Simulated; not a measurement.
# Os, r2SCAN50: a self-consistent calculation at fixed positions

Program: an electronic-structure code (development build), plane waves with its own PAW datasets. The system is an isolated atom, molecule or cluster in a periodic box.

## Input

Lengths are in Å, energies in eV and positions fractional. Keys for the starting density, mixing and convergence are left out.

```yaml
crystal:
  lattice:
    - [7.749505, 0.0, 0.0]
    - [0.0, 7.749505, 0.0]
    - [0.0, 0.0, 7.749505]
  atoms:
    - { symbol: Os, position: [0.5, 0.5, 0.5], spin: 4.0 }
kpoints:
  mp_grid: { grid: [1, 1, 1], shift: [0, 0, 0] }
magnetization:
  spin_polarized: true
scf:
  occupations: { method: fermi_dirac }
hamiltonian:
  pseudopotentials: { kind: paw }
  xc: r2scan50
basis:
  ecutwfc: 500
```

## Result

- Free energy: -11383.3980 eV per cell, -11383.3980 eV per atom (its zero depends on the PAW datasets)
- Energy extrapolated to zero smearing: -11383.3980 eV per cell
- Valence electrons: 16
- k-points at the start of the run: 1
- Spin: collinear
- Total spin moment of the cell: about 4.0 μB

Electrons near each atom are the smooth valence density's integral over a sphere (radii in Å: Os 1.40). The spheres may overlap, only waves up to 11 Å⁻¹ are summed, and the values aren't ionic charges. The spin moments are the program's own, from other spheres that don't overlap.

| Atom | Electrons | Spin moment, μB |
|---|---|---|
| Os 1 | 14.03 | 4.02 |

Long-wave Fourier components of the smooth valence density, as its integral over the cell times exp(-iG·r), in electrons:

| h k l | d, Å | Re | Im |
|---|---|---|---|
| 0 0 1 | 7.750 | -14.5 | 0.00 |
| 0 1 0 | 7.750 | -14.4 | 0.00 |
| 1 0 0 | 7.750 | -14.4 | 0.00 |
| 0 1 1 | 5.480 | 13.2 | 0.00 |
| 0 1 -1 | 5.480 | 13.2 | 0.00 |
| 1 0 1 | 5.480 | 13.2 | 0.00 |
| 1 0 -1 | 5.480 | 13.2 | 0.00 |
| 1 1 0 | 5.480 | 13.1 | 0.00 |
| 1 -1 0 | 5.480 | 13.1 | 0.00 |
| 1 1 1 | 4.474 | -12.0 | 0.00 |
| 1 1 -1 | 4.474 | -12.0 | 0.00 |
| 1 -1 1 | 4.474 | -12.0 | 0.00 |
| 1 -1 -1 | 4.474 | -12.0 | 0.00 |
| 0 0 2 | 3.875 | 11.3 | 0.00 |

This state isn't known to be the ground state.
